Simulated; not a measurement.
# Li2As4Cr2, PBEsol with spin-orbit coupling: a self-consistent calculation at fixed positions

Program: an electronic-structure code (development build), plane waves with its own PAW datasets. The cell is a known structure type with other elements put in, at an estimated volume. It was generated, and needn't be a real material.

## Input

Lengths are in Å, energies in eV and positions fractional. Keys for the starting density, mixing and convergence are left out.

```yaml
crystal:
  lattice:
    - [3.585667, 0.0, 0.0]
    - [0.0, 3.585667, 0.0]
    - [0.0, 0.0, 9.093585]
  atoms:
    - { symbol: Li, position: [0.25, 0.25, 0.23673] }
    - { symbol: Li, position: [0.75, 0.75, 0.76327] }
    - { symbol: As, position: [0.75, 0.25, 0.0] }
    - { symbol: As, position: [0.25, 0.75, 0.0] }
    - { symbol: As, position: [0.75, 0.75, 0.33681] }
    - { symbol: As, position: [0.25, 0.25, 0.66319] }
    - { symbol: Cr, position: [0.75, 0.25, 0.5] }
    - { symbol: Cr, position: [0.25, 0.75, 0.5] }
kpoints:
  mp_grid: { grid: [5, 5, 2], shift: [0.0, 0.0, 0.0] }
magnetization:
  noncollinear: true
  spin_orbit: true
scf:
  occupations: { method: fermi_dirac, width: 0.0581 }
hamiltonian:
  pseudopotentials: { kind: paw_fr }
  xc: pbesol
basis:
  ecutwfc: 420
```

## Result

- Free energy: -26358.2273 eV per cell, -3294.7784 eV per atom (its zero depends on the PAW datasets)
- Energy extrapolated to zero smearing: -26358.2013 eV per cell
- Valence electrons: 94
- k-points at the start of the run: 12
- Spin: spinor wavefunctions, with every site's spin moment under 0.01 μB

Electrons near each atom are the smooth valence density's integral over a sphere (radii in Å: Li 1.40, As 1.40, Cr 1.40). The spheres may overlap, only waves up to 11 Å⁻¹ are summed, and the values aren't ionic charges.

| Atom | Electrons |
|---|---|
| Li 1 | 2.88 |
| Li 2 | 2.88 |
| As 3 | 14.15 |
| As 4 | 14.15 |
| As 5 | 14.60 |
| As 6 | 14.60 |
| Cr 7 | 14.12 |
| Cr 8 | 14.12 |

Long-wave Fourier components of the smooth valence density, as its integral over the cell times exp(-iG·r), in electrons:

| h k l | d, Å | Re | Im |
|---|---|---|---|
| 0 0 1 | 9.094 | -12.5 | 0.00 |
| 0 0 2 | 4.547 | 31.8 | 0.00 |
| 0 1 1 | 3.336 | 14.5 | 0.00 |
| 0 1 -1 | 3.336 | -14.5 | 0.00 |
| 1 0 1 | 3.336 | 14.5 | 0.00 |
| 1 0 -1 | 3.336 | -14.5 | 0.00 |
| 0 0 3 | 3.031 | 20.4 | 0.00 |
| 0 1 2 | 2.816 | -17.7 | 0.00 |
| 0 1 -2 | 2.816 | 17.7 | 0.00 |
| 1 0 2 | 2.816 | -17.7 | 0.00 |
| 1 0 -2 | 2.816 | 17.7 | 0.00 |
| 1 1 0 | 2.535 | 13.2 | 0.00 |
| 1 -1 0 | 2.535 | -13.2 | 0.00 |
| 1 1 1 | 2.442 | 9.93 | 0.00 |

A later search on this cell and these settings reached a state 1.7 meV per atom lower, so the state above isn't the ground state.
